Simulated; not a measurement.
# Eu3Pt3Mn3, PBE: a self-consistent calculation at fixed positions

Program: an electronic-structure code (development build), plane waves with its own PAW datasets. The cell is a known structure type with other elements put in, at an estimated volume. It was generated, and needn't be a real material.

## Input

Lengths are in Å, energies in eV and positions fractional. Keys for the starting density, mixing and convergence are left out.

```yaml
crystal:
  lattice:
    - [3.73145182, 6.46306015, 0.0]
    - [-3.73145182, 6.46306015, 0.0]
    - [0.0, 0.0, 4.11116732]
  atoms:
    - { symbol: Eu, position: [0.4124, 0.5876, 0.0] }
    - { symbol: Eu, position: [0.5876, 0.0, 0.0] }
    - { symbol: Eu, position: [0.0, 0.4124, 0.0] }
    - { symbol: Pt, position: [0.0, 0.0, 0.0] }
    - { symbol: Mn, position: [0.7571, 0.2429, 0.5] }
    - { symbol: Mn, position: [0.2429, 0.0, 0.5] }
    - { symbol: Mn, position: [0.0, 0.7571, 0.5] }
    - { symbol: Pt, position: [0.3333, 0.3334, 0.5] }
    - { symbol: Pt, position: [0.6667, 0.6666, 0.5] }
kpoints:
  mp_grid: { grid: [3, 3, 5], shift: [0.0, 0.0, 0.0] }
magnetization:
  spin_polarized: true
scf:
  occupations: { method: cold, width: 0.1879 }
hamiltonian:
  pseudopotentials: { kind: paw }
  xc: pbe
basis:
  ecutwfc: 420
```

## Result

- Free energy: -75569.1955 eV per cell, -8396.5773 eV per atom (its zero depends on the PAW datasets)
- Energy extrapolated to zero smearing: -75569.3140 eV per cell
- Valence electrons: 150
- k-points at the start of the run: 23 (the crystal's symmetry wasn't imposed)
- Spin: collinear
- Total spin moment of the cell: about 16.3 μB

Electrons near each atom are the smooth valence density's integral over a sphere (radii in Å: Eu 1.40, Pt 1.40, Mn 1.40). The spheres may overlap, only waves up to 11 Å⁻¹ are summed, and the values aren't ionic charges. The spin moments are the program's own, from other spheres that don't overlap.

| Atom | Electrons | Spin moment, μB |
|---|---|---|
| Eu 1 | 14.83 | 6.64 |
| Eu 2 | 14.83 | 6.64 |
| Eu 3 | 14.84 | 6.64 |
| Pt 4 | 17.00 | -0.10 |
| Mn 5 | 14.01 | 4.03 |
| Mn 6 | 14.02 | -3.99 |
| Mn 7 | 14.02 | -3.98 |
| Pt 8 | 16.97 | -0.09 |
| Pt 9 | 16.97 | -0.09 |

Long-wave Fourier components of the smooth valence density, as its integral over the cell times exp(-iG·r), in electrons:

| h k l | d, Å | Re | Im |
|---|---|---|---|
| 0 1 0 | 6.463 | 4.52 | 0.01 |
| 1 0 0 | 6.463 | 4.54 | -0.01 |
| 1 1 0 | 6.463 | 4.53 | 0.00 |
| 0 0 1 | 4.111 | -13.4 | 0.00 |
| 1 -1 0 | 3.732 | 13.9 | 0.12 |
| 1 2 0 | 3.732 | 13.9 | 0.13 |
| 2 1 0 | 3.732 | 13.9 | -0.12 |
| 0 1 1 | 3.469 | 4.75 | -0.01 |
| 0 1 -1 | 3.469 | 4.75 | -0.01 |
| 1 0 1 | 3.469 | 4.73 | 0.01 |
| 1 0 -1 | 3.469 | 4.73 | 0.01 |
| 1 1 1 | 3.469 | 4.72 | 0.00 |
| 1 1 -1 | 3.469 | 4.72 | 0.00 |
| 0 2 0 | 3.232 | 9.01 | -0.04 |

This state isn't known to be the ground state.
